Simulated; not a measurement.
# Re4N8, r2SCAN: a self-consistent calculation at fixed positions

Program: an electronic-structure code (development build), plane waves with its own PAW datasets. The cell is strained, with displaced atoms. It was generated, and needn't be a real material.

## Input

Lengths are in Å, energies in eV and positions fractional. Keys for the starting density, mixing and convergence are left out.

```yaml
crystal:
  lattice:
    - [3.721191, -0.006341, 0.002836]
    - [-0.011205, 6.614943, 0.026491]
    - [-1.856111, 0.022206, 4.714276]
  atoms:
    - { symbol: Re, position: [0.360678, 0.339637, 0.196376] }
    - { symbol: Re, position: [0.647996, 0.843003, 0.300782] }
    - { symbol: Re, position: [0.647495, 0.657866, 0.802963] }
    - { symbol: Re, position: [0.357337, 0.155977, 0.701357] }
    - { symbol: "N", position: [0.193387, 0.038713, 0.027858] }
    - { symbol: "N", position: [0.800289, 0.535742, 0.463059] }
    - { symbol: "N", position: [0.807355, 0.961749, 0.967378] }
    - { symbol: "N", position: [0.190741, 0.461459, 0.533537] }
    - { symbol: "N", position: [0.258275, 0.641869, 0.026505] }
    - { symbol: "N", position: [0.734889, 0.136358, 0.471112] }
    - { symbol: "N", position: [0.737738, 0.361947, 0.978644] }
    - { symbol: "N", position: [0.259888, 0.864147, 0.525843] }
kpoints:
  mp_grid: { grid: [5, 3, 4], shift: [0.5, 0.0, 0.0] }
magnetization:
  spin_polarized: false
scf:
  occupations: { method: fermi_dirac }
  lower_state_search: "off"
hamiltonian:
  pseudopotentials: { kind: paw }
  xc: r2scan
basis:
  ecutwfc: 500
```

## Result

- Free energy: -46600.3670 eV per cell, -3883.3639 eV per atom (its zero depends on the PAW datasets)
- Energy extrapolated to zero smearing: -46600.3536 eV per cell
- Valence electrons: 100
- k-points at the start of the run: 31
- Spin: not polarised

Electrons near each atom are the smooth valence density's integral over a sphere (radii in Å: Re 1.40, N 1.02). The spheres may overlap, only waves up to 11 Å⁻¹ are summed, and the values aren't ionic charges.

| Atom | Electrons |
|---|---|
| Re 1 | 13.97 |
| Re 2 | 13.96 |
| Re 3 | 13.92 |
| Re 4 | 13.97 |
| N 5 | 5.16 |
| N 6 | 5.13 |
| N 7 | 5.16 |
| N 8 | 5.10 |
| N 9 | 4.98 |
| N 10 | 5.00 |
| N 11 | 5.00 |
| N 12 | 4.98 |

Long-wave Fourier components of the smooth valence density, as the integral over the cell of the density times exp(-iG·r), in electrons:

| h k l | d, Å | Re | Im |
|---|---|---|---|
| 0 1 0 | 6.615 | 0.51 | -0.09 |
| 0 0 1 | 4.716 | 0.56 | -0.11 |
| 0 1 1 | 3.854 | -2.50 | 0.07 |
| 0 1 -1 | 3.825 | -2.25 | -0.24 |
| 1 0 0 | 3.463 | -19.0 | 0.53 |
| 1 0 -1 | 3.459 | -0.71 | -0.29 |
| 0 2 0 | 3.307 | -4.19 | -0.04 |
| 1 -1 -1 | 3.073 | -3.65 | -0.29 |
| 1 -1 0 | 3.069 | 14.4 | -0.91 |
| 1 1 0 | 3.068 | -14.5 | 0.26 |
| 1 1 -1 | 3.058 | -4.31 | 0.43 |
| 0 2 1 | 2.718 | 21.5 | 0.15 |
| 0 2 -1 | 2.698 | -22.4 | -0.48 |
| 1 0 1 | 2.404 | 0.38 | 0.03 |

This state isn't known to be the ground state.
